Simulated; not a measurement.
# CaF3, r2SCAN: a self-consistent calculation at fixed positions

Program: an electronic-structure code (development build), plane waves with its own PAW datasets. The system is an isolated atom, molecule or cluster in a periodic box.

## Input

Lengths are in Å, energies in eV and positions fractional. Keys for the starting density, mixing and convergence are left out.

```yaml
crystal:
  lattice:
    - [10.860079, 0.0, 0.0]
    - [0.0, 11.071137, 0.0]
    - [0.0, 0.0, 11.803523]
  atoms:
    - { symbol: Ca, position: [0.482354322, 0.538083337, 0.48592644] }
    - { symbol: F, position: [0.379522573, 0.372287412, 0.416335539] }
    - { symbol: F, position: [0.620477427, 0.627712588, 0.349187712] }
    - { symbol: F, position: [0.608303626, 0.464445515, 0.650812288] }
kpoints:
  mp_grid: { grid: [1, 1, 1], shift: [0.0, 0.0, 0.0] }
magnetization:
  spin_polarized: true
scf:
  occupations: { method: fermi_dirac }
hamiltonian:
  pseudopotentials: { kind: paw }
  xc: r2scan
basis:
  ecutwfc: 500
```

## Result

- Free energy: -4249.8963 eV per cell, -1062.4741 eV per atom (its zero depends on the PAW datasets)
- Energy extrapolated to zero smearing: -4249.8039 eV per cell
- Valence electrons: 31
- k-points at the start of the run: 1
- Spin: collinear
- Total spin moment of the cell: about -1.0 μB

Electrons near each atom are the smooth valence density's integral over a sphere (radii in Å: Ca 1.40, F 0.96). The spheres may overlap, only waves up to 11 Å⁻¹ are summed, and the values aren't ionic charges. The spin moments are the program's own, from other spheres that don't overlap.

| Atom | Electrons | Spin moment, μB |
|---|---|---|
| Ca 1 | 8.22 | 0.01 |
| F 2 | 6.58 | -0.25 |
| F 3 | 6.55 | -0.33 |
| F 4 | 6.52 | -0.40 |

Long-wave Fourier components of the smooth valence density, as its integral over the cell times exp(-iG·r), in electrons:

| h k l | d, Å | Re | Im |
|---|---|---|---|
| 0 0 1 | 11.803 | -23.2 | -4.47 |
| 0 1 0 | 11.071 | -25.3 | 0.31 |
| 1 0 0 | 10.860 | -24.5 | 3.64 |
| 0 1 1 | 8.075 | 22.1 | 2.12 |
| 0 1 -1 | 8.075 | 16.1 | -1.10 |
| 1 0 1 | 7.992 | 16.5 | 2.71 |
| 1 0 -1 | 7.992 | 20.9 | -3.42 |
| 1 1 0 | 7.753 | 14.5 | -4.11 |
| 1 -1 0 | 7.753 | 26.2 | -2.82 |
| 1 1 1 | 6.480 | -11.2 | 5.03 |
| 1 1 -1 | 6.480 | -11.7 | -3.45 |
| 1 -1 1 | 6.480 | -15.2 | -5.67 |
| 1 -1 -1 | 6.480 | -24.7 | 6.93 |
| 0 0 2 | 5.902 | 6.62 | 7.41 |

This state isn't known to be the ground state.
